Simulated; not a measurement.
# Ni2Si2Yb, HSE06: a self-consistent calculation at fixed positions

Program: an electronic-structure code (development build), plane waves with its own PAW datasets. The cell is a known structure type with other elements put in, at an estimated volume. It was generated, and needn't be a real material.

## Input

Lengths are in Å, energies in eV and positions fractional. Keys for the starting density, mixing and convergence are left out.

```yaml
crystal:
  lattice:
    - [0.0, 3.926572, 0.0]
    - [3.926572, 0.0, 0.0]
    - [1.963286, 1.963286, -4.773283]
  atoms:
    - { symbol: Ni, position: [0.75, 0.25, 0.5], spin: 2.0 }
    - { symbol: Ni, position: [0.25, 0.75, 0.5], spin: 2.0 }
    - { symbol: Si, position: [0.375, 0.375, 0.25] }
    - { symbol: Si, position: [0.625, 0.625, 0.75] }
    - { symbol: Yb, position: [0.0, 0.0, 0.0], spin: 1.0 }
kpoints:
  mp_grid: { grid: [5, 5, 4], shift: [0, 0, 0] }
magnetization:
  spin_polarized: true
scf:
  occupations: { method: fermi_dirac }
hamiltonian:
  pseudopotentials: { kind: paw }
  xc: hse06
basis:
  ecutwfc: 420
```

## Result

- Free energy: -26745.3810 eV per cell, -5349.0762 eV per atom (its zero depends on the PAW datasets)
- Energy extrapolated to zero smearing: -26745.3600 eV per cell
- Valence electrons: 68
- k-points at the start of the run: 33
- Spin: collinear
- Total spin moment of the cell: about 2.4 μB

Electrons near each atom are the smooth valence density's integral over a sphere (radii in Å: Ni 1.38, Si 1.40, Yb 1.40). The spheres may overlap, only waves up to 11 Å⁻¹ are summed, and the values aren't ionic charges. The spin moments are the program's own, from other spheres that don't overlap.

| Atom | Electrons | Spin moment, μB |
|---|---|---|
| Ni 1 | 18.07 | 0.70 |
| Ni 2 | 18.07 | 0.70 |
| Si 3 | 3.79 | 0.02 |
| Si 4 | 3.79 | 0.02 |
| Yb 5 | 21.89 | 1.01 |

Long-wave Fourier components of the smooth valence density, as its integral over the cell times exp(-iG·r), in electrons:

| h k l | d, Å | Re | Im |
|---|---|---|---|
| 0 0 1 | 4.773 | -11.9 | 0.00 |
| 0 1 0 | 3.631 | 15.6 | 0.00 |
| 0 1 1 | 3.631 | 15.6 | 0.00 |
| 1 0 0 | 3.631 | 15.6 | 0.00 |
| 1 0 1 | 3.631 | 15.6 | 0.00 |
| 1 1 1 | 2.776 | -9.18 | 0.00 |
| 1 -1 0 | 2.776 | -9.18 | 0.00 |
| 0 1 2 | 2.472 | 14.9 | 0.00 |
| 0 1 -1 | 2.472 | 14.9 | 0.00 |
| 1 0 2 | 2.472 | 14.9 | 0.00 |
| 1 0 -1 | 2.472 | 14.9 | 0.00 |
| 1 1 0 | 2.400 | 37.9 | 0.00 |
| 1 1 2 | 2.400 | 37.9 | 0.00 |
| 1 -1 1 | 2.400 | 37.9 | 0.00 |

This state isn't known to be the ground state.
